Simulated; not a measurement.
# O8Al4Ca2, PBE: a self-consistent calculation at fixed positions

Program: an electronic-structure code (development build), plane waves with its own PAW datasets. The cell is strained, with displaced atoms. It was generated, and needn't be a real material.

## Input

Lengths are in Å, energies in eV and positions fractional. Keys for the starting density, mixing and convergence are left out.

```yaml
crystal:
  lattice:
    - [5.7137, -0.007303, 0.014043]
    - [-0.004946, 3.878994, 0.000483]
    - [-1.411804, 0.002715, 7.123898]
  atoms:
    - { symbol: O, position: [0.645706, 0.304057, 0.105698] }
    - { symbol: O, position: [0.365101, 0.787224, 0.929478] }
    - { symbol: O, position: [0.163521, 0.252228, 0.06508] }
    - { symbol: O, position: [0.859734, 0.761628, 0.927397] }
    - { symbol: Al, position: [0.352344, 0.261583, 0.879193] }
    - { symbol: Al, position: [0.657038, 0.675048, 0.118971] }
    - { symbol: Ca, position: [0.743177, 0.280527, 0.462784] }
    - { symbol: Ca, position: [0.261209, 0.733662, 0.590337] }
    - { symbol: O, position: [0.544658, 0.286601, 0.695775] }
    - { symbol: O, position: [0.474098, 0.734582, 0.318417] }
    - { symbol: O, position: [0.076641, 0.229051, 0.693332] }
    - { symbol: O, position: [0.930044, 0.677605, 0.273521] }
    - { symbol: Al, position: [0.844005, 0.156884, 0.866305] }
    - { symbol: Al, position: [0.144193, 0.690545, 0.119919] }
kpoints:
  mp_grid: { grid: [3, 5, 3], shift: [0.0, 0.0, 0.0] }
magnetization:
  spin_polarized: false
scf:
  occupations: { method: fermi_dirac }
  lower_state_search: "off"
hamiltonian:
  pseudopotentials: { kind: paw }
  xc: pbe
basis:
  ecutwfc: 420
```

## Result

- Free energy: -10339.8128 eV per cell, -738.5581 eV per atom (its zero depends on the PAW datasets)
- Energy extrapolated to zero smearing: -10339.8128 eV per cell
- Valence electrons: 80
- k-points at the start of the run: 23
- Spin: not polarised

Electrons near each atom are the smooth valence density's integral over a sphere (radii in Å: O 0.95, Al 1.40, Ca 1.40). The spheres may overlap, only waves up to 11 Å⁻¹ are summed, and the values aren't ionic charges.

| Atom | Electrons |
|---|---|
| O 1 | 5.96 |
| O 2 | 5.83 |
| O 3 | 5.85 |
| O 4 | 5.93 |
| Al 5 | 3.74 |
| Al 6 | 5.52 |
| Ca 7 | 8.61 |
| Ca 8 | 8.55 |
| O 9 | 5.77 |
| O 10 | 5.67 |
| O 11 | 5.78 |
| O 12 | 5.84 |
| Al 13 | 3.67 |
| Al 14 | 3.57 |

Long-wave Fourier components of the smooth valence density, as its integral over the cell times exp(-iG·r), in electrons:

| h k l | d, Å | Re | Im |
|---|---|---|---|
| 0 0 1 | 7.127 | 3.49 | 1.65 |
| 1 0 0 | 5.607 | -2.51 | 0.36 |
| 1 0 -1 | 4.886 | -6.84 | -1.61 |
| 1 0 1 | 4.046 | 10.5 | -0.97 |
| 0 1 0 | 3.879 | -5.93 | -0.20 |
| 0 0 2 | 3.564 | 3.42 | -4.71 |
| 0 1 1 | 3.408 | 7.99 | 6.33 |
| 0 1 -1 | 3.407 | -3.75 | -2.56 |
| 1 0 -2 | 3.309 | 7.91 | 1.10 |
| 1 -1 0 | 3.194 | -8.03 | -3.20 |
| 1 1 0 | 3.186 | 9.87 | -3.80 |
| 1 -1 -1 | 3.042 | 13.0 | -2.74 |
| 1 1 -1 | 3.035 | -10.0 | -2.54 |
| 2 0 0 | 2.804 | -2.29 | -0.38 |

This state isn't known to be the ground state.
